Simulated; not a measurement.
# CrC, a composed functional +U: a self-consistent calculation at fixed positions

Program: an electronic-structure code (development build), plane waves with its own PAW datasets. The cell is a known structure type with other elements put in, at an estimated volume. It was generated, and needn't be a real material.

## Input

Lengths are in Å, energies in eV and positions fractional. Keys for the starting density, mixing and convergence are left out.

```yaml
crystal:
  lattice:
    - [0.0, 1.999646, 1.999646]
    - [1.999646, 0.0, 1.999646]
    - [1.999646, 1.999646, 0.0]
  atoms:
    - { symbol: Cr, position: [0.0, 0.0, 0.0] }
    - { symbol: C, position: [0.5, 0.5, 0.5] }
kpoints:
  mp_grid: { grid: [8, 8, 8], shift: [0.0, 0.0, 0.0] }
magnetization:
  spin_polarized: false
scf:
  occupations: { method: fermi_dirac }
  lower_state_search: "off"
hamiltonian:
  pseudopotentials: { kind: paw }
  xc:
    exchange: { pbe: { weight: 1.0, kappa: 1.048, mu: 0.1552 } }
    correlation: { pbe: { weight: 1.0, beta: 0.0696 } }
  hubbard: { projectors: atomic, sites: [{ species: Cr, l: d, u_eff: 5.76 }] }
basis:
  ecutwfc: 420
```

## Result

- Free energy: -3598.1169 eV per cell, -1799.0585 eV per atom (its zero depends on the PAW datasets)
- Energy extrapolated to zero smearing: -3598.0807 eV per cell
- Valence electrons: 18
- k-points at the start of the run: 29
- Spin: not polarised

Electrons near each atom are the smooth valence density's integral over a sphere (radii in Å: Cr 1.40, C 1.06). The spheres may overlap, only waves up to 11 Å⁻¹ are summed, and the values aren't ionic charges.

| Atom | Electrons |
|---|---|
| Cr 1 | 14.81 |
| C 2 | 4.08 |

Eigenvalues of the Hubbard occupation matrices (for one spin):

- Cr 1 3d: 0.63 0.63 0.63 0.72 0.72

Long-wave Fourier components of the smooth valence density, as its integral over the cell times exp(-iG·r), in electrons:

| h k l | d, Å | Re | Im |
|---|---|---|---|
| 0 0 1 | 2.309 | 6.02 | 0.00 |
| 0 1 0 | 2.309 | 6.02 | 0.00 |
| 1 0 0 | 2.309 | 6.02 | 0.00 |
| 1 1 1 | 2.309 | 6.02 | 0.00 |
| 0 1 1 | 2.000 | 7.76 | 0.00 |
| 1 0 1 | 2.000 | 7.76 | 0.00 |
| 1 1 0 | 2.000 | 7.76 | 0.00 |
| 0 1 -1 | 1.414 | 4.33 | 0.00 |
| 1 0 -1 | 1.414 | 4.33 | 0.00 |
| 1 1 2 | 1.414 | 4.33 | 0.00 |
| 1 -1 0 | 1.414 | 4.33 | 0.00 |
| 1 2 1 | 1.414 | 4.33 | 0.00 |
| 2 1 1 | 1.414 | 4.33 | 0.00 |
| 0 1 2 | 1.206 | 2.74 | 0.00 |

This state isn't known to be the ground state.
